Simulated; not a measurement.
# H6K4B2Li2, r2SCAN: a self-consistent calculation at fixed positions

Program: an electronic-structure code (development build), plane waves with its own PAW datasets. The cell is a known structure type with other elements put in, at an estimated volume. It was generated, and needn't be a real material.

## Input

Lengths are in Å, energies in eV and positions fractional. Keys for the starting density, mixing and convergence are left out.

```yaml
crystal:
  lattice:
    - [4.341812, 3.013647, 0.0]
    - [4.341812, -3.013647, 0.0]
    - [1.586335, 0.0, -7.114337]
  atoms:
    - { symbol: H, position: [0.9067, 0.5765, 0.9137] }
    - { symbol: H, position: [0.4235, 0.0933, 0.0863] }
    - { symbol: K, position: [0.0, 0.0, 0.0] }
    - { symbol: B, position: [0.4888, 0.2146, 0.2167] }
    - { symbol: B, position: [0.7854, 0.5112, 0.7833] }
    - { symbol: Li, position: [0.5423, 0.7355, 0.0305] }
    - { symbol: Li, position: [0.2645, 0.4577, 0.9695] }
    - { symbol: K, position: [0.4933, 0.1593, 0.6755] }
    - { symbol: K, position: [0.8407, 0.5067, 0.3245] }
    - { symbol: H, position: [0.5051, 0.6299, 0.7868] }
    - { symbol: H, position: [0.3701, 0.4949, 0.2132] }
    - { symbol: H, position: [0.6768, 0.0606, 0.3337] }
    - { symbol: H, position: [0.9394, 0.3232, 0.6663] }
    - { symbol: K, position: [0.1646, 0.8354, 0.5] }
kpoints:
  mp_grid: { grid: [4, 4, 3], shift: [0.5, 0.5, 0.0] }
magnetization:
  spin_polarized: false
scf:
  occupations: { method: fermi_dirac, width: 0.0957 }
  lower_state_search: "off"
hamiltonian:
  pseudopotentials: { kind: paw }
  xc: r2scan
basis:
  ecutwfc: 500
```

## Result

- Free energy: -6984.4508 eV per cell, -498.8893 eV per atom (its zero depends on the PAW datasets)
- Energy extrapolated to zero smearing: -6984.3885 eV per cell
- Valence electrons: 54
- k-points at the start of the run: 16
- Spin: not polarised

Electrons near each atom are the smooth valence density's integral over a sphere (radii in Å: H 0.66, K 1.40, B 1.15, Li 1.40). The spheres may overlap, only waves up to 11 Å⁻¹ are summed, and the values aren't ionic charges.

| Atom | Electrons |
|---|---|
| H 1 | 0.70 |
| H 2 | 0.70 |
| K 3 | 7.99 |
| B 4 | 2.85 |
| B 5 | 2.85 |
| Li 6 | 2.91 |
| Li 7 | 2.91 |
| K 8 | 7.92 |
| K 9 | 7.92 |
| H 10 | 0.68 |
| H 11 | 0.68 |
| H 12 | 0.69 |
| H 13 | 0.69 |
| K 14 | 7.89 |

Long-wave Fourier components of the smooth valence density, as its integral over the cell times exp(-iG·r), in electrons:

| h k l | d, Å | Re | Im |
|---|---|---|---|
| 0 0 1 | 7.114 | 0.36 | 0.00 |
| 0 1 0 | 4.912 | 1.89 | -0.56 |
| 1 0 0 | 4.912 | 1.89 | 0.56 |
| 0 1 1 | 4.304 | 3.84 | 2.94 |
| 1 0 1 | 4.304 | 3.84 | -2.94 |
| 1 1 0 | 4.238 | 2.79 | 0.00 |
| 1 1 1 | 4.049 | -1.89 | 0.00 |
| 0 1 -1 | 3.823 | -1.28 | -5.55 |
| 1 0 -1 | 3.823 | -1.28 | 5.55 |
| 0 0 2 | 3.557 | 3.74 | 0.00 |
| 1 1 -1 | 3.336 | 4.83 | 0.00 |
| 1 1 2 | 3.074 | 18.6 | 0.00 |
| 0 1 2 | 3.071 | 4.79 | 1.48 |
| 1 0 2 | 3.071 | 4.79 | -1.48 |

This state isn't known to be the ground state.
